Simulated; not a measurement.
# Ag3Ca3P3, PBE0: a self-consistent calculation at fixed positions

Program: an electronic-structure code (development build), plane waves with its own PAW datasets. The cell is a known structure type with other elements put in, at an estimated volume. It was generated, and needn't be a real material.

## Input

Lengths are in Å, energies in eV and positions fractional. Keys for the starting density, mixing and convergence are left out.

```yaml
crystal:
  lattice:
    - [7.087332, 0.0, 0.0]
    - [-3.543666, 6.137813, 0.0]
    - [0.0, 0.0, 4.200848]
  atoms:
    - { symbol: Ag, position: [0.2492, 0.0, 0.0] }
    - { symbol: Ag, position: [0.7508, 0.7508, 0.0] }
    - { symbol: Ag, position: [0.0, 0.2492, 0.0] }
    - { symbol: Ca, position: [0.5854, 0.0, 0.5] }
    - { symbol: Ca, position: [0.4146, 0.4146, 0.5] }
    - { symbol: Ca, position: [0.0, 0.5854, 0.5] }
    - { symbol: P, position: [0.3333, 0.6667, 0.0] }
    - { symbol: P, position: [0.6667, 0.3333, 0.0] }
    - { symbol: P, position: [0.0, 0.0, 0.5] }
kpoints:
  mp_grid: { grid: [2, 2, 3], shift: [0, 0, 0] }
magnetization:
  spin_polarized: false
scf:
  occupations: { method: fermi_dirac }
hamiltonian:
  pseudopotentials: { kind: paw }
  xc: pbe0
basis:
  ecutwfc: 420
```

## Result

The hybrid ran on the mesh above. Its free energy and density were then corrected to a 3×3×4 mesh, by adding the change that a PBE run showed between the two meshes.

- Free energy: -30509.5216 eV per cell, -3389.9468 eV per atom (its zero depends on the PAW datasets)
- Valence electrons: 102
- k-points at the start of the run: 6
- Spin: not polarised

Electrons near each atom are the smooth valence density's integral over a sphere (radii in Å: Ag 1.40, Ca 1.40, P 1.39). The spheres may overlap, only waves up to 11 Å⁻¹ are summed, and the values aren't ionic charges.

| Atom | Electrons |
|---|---|
| Ag 1 | 18.10 |
| Ag 2 | 18.10 |
| Ag 3 | 18.10 |
| Ca 4 | 8.45 |
| Ca 5 | 8.44 |
| Ca 6 | 8.45 |
| P 7 | 4.52 |
| P 8 | 4.52 |
| P 9 | 4.50 |

Long-wave Fourier components of the smooth valence density, as its integral over the cell times exp(-iG·r), in electrons:

| h k l | d, Å | Re | Im |
|---|---|---|---|
| 1 0 0 | 6.138 | 11.2 | 0.00 |
| 0 1 0 | 6.138 | 11.2 | 0.00 |
| 1 -1 0 | 6.138 | 11.2 | 0.00 |
| 0 0 1 | 4.201 | 27.7 | 0.00 |
| 1 1 0 | 3.544 | -14.3 | -15.9 |
| 2 -1 0 | 3.544 | -14.3 | 15.9 |
| 1 -2 0 | 3.544 | -14.3 | -15.9 |
| 0 1 1 | 3.467 | 13.7 | 0.00 |
| 0 1 -1 | 3.467 | 13.7 | 0.00 |
| 1 0 1 | 3.467 | 13.7 | 0.00 |
| 1 0 -1 | 3.467 | 13.7 | 0.00 |
| 1 -1 1 | 3.467 | 13.7 | 0.00 |
| 1 -1 -1 | 3.467 | 13.7 | 0.00 |
| 2 0 0 | 3.069 | -1.83 | 0.00 |

This state isn't known to be the ground state.
